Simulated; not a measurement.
# Zr4Pd2, PBEsol with spin-orbit coupling: a self-consistent calculation at fixed positions

Program: an electronic-structure code (development build), plane waves with its own PAW datasets. The cell is strained, with displaced atoms. It was generated, and needn't be a real material.

## Input

Lengths are in Å, energies in eV and positions fractional. Keys for the starting density, mixing and convergence are left out.

```yaml
crystal:
  lattice:
    - [-1.673639, 1.658004, 5.410437]
    - [3.305029, -0.021776, -0.006219]
    - [-0.043551, 6.584823, 0.001107]
  atoms:
    - { symbol: Zr, position: [0.674688, 0.338759, 0.335796] }
    - { symbol: Zr, position: [0.677566, 0.330619, 0.832275] }
    - { symbol: Zr, position: [0.31508, 0.663489, 0.172743] }
    - { symbol: Zr, position: [0.315358, 0.689115, 0.670949] }
    - { symbol: Pd, position: [0.988893, 0.015649, 0.002071] }
    - { symbol: Pd, position: [0.020156, 0.010905, 0.491645] }
kpoints:
  mp_grid: { grid: [4, 6, 3], shift: [0.5, 0.0, 0.0] }
magnetization:
  noncollinear: true
  spin_orbit: true
scf:
  occupations: { method: gaussian, width: 0.0827 }
hamiltonian:
  pseudopotentials: { kind: paw_fr }
  xc: pbesol
basis:
  ecutwfc: 420
```

## Result

- Free energy: -30338.0524 eV per cell, -5056.3421 eV per atom (its zero depends on the PAW datasets)
- Energy extrapolated to zero smearing: -30338.0447 eV per cell
- Valence electrons: 84
- k-points at the start of the run: 36
- Spin: spinor wavefunctions, with every site's spin moment under 0.01 μB

Electrons near each atom are the smooth valence density's integral over a sphere (radii in Å: Zr 1.40, Pd 1.40). The spheres may overlap, only waves up to 11 Å⁻¹ are summed, and the values aren't ionic charges.

| Atom | Electrons |
|---|---|
| Zr 1 | 10.09 |
| Zr 2 | 10.08 |
| Zr 3 | 10.11 |
| Zr 4 | 10.11 |
| Pd 5 | 17.37 |
| Pd 6 | 17.39 |

Long-wave Fourier components of the smooth valence density, as the integral over the cell of the density times exp(-iG·r), in electrons:

| h k l | d, Å | Re | Im |
|---|---|---|---|
| 0 0 1 | 6.298 | -0.27 | -1.00 |
| 1 0 0 | 5.407 | 15.0 | -1.33 |
| 1 0 1 | 4.863 | 0.02 | 2.04 |
| 1 0 -1 | 3.615 | 0.49 | 3.37 |
| 1 -1 0 | 3.164 | 9.27 | 0.39 |
| 0 1 0 | 3.157 | 12.3 | -1.64 |
| 1 0 2 | 3.150 | 10.5 | 0.41 |
| 0 0 2 | 3.149 | 11.1 | 1.44 |
| 1 -1 1 | 2.943 | 0.53 | 1.35 |
| 0 1 1 | 2.910 | -0.40 | -0.40 |
| 2 0 1 | 2.797 | 0.10 | 3.56 |
| 0 1 -1 | 2.742 | 0.01 | -0.69 |
| 1 -1 -1 | 2.724 | -0.24 | 4.35 |
| 2 0 0 | 2.704 | 7.65 | -1.91 |

This state isn't known to be the ground state.
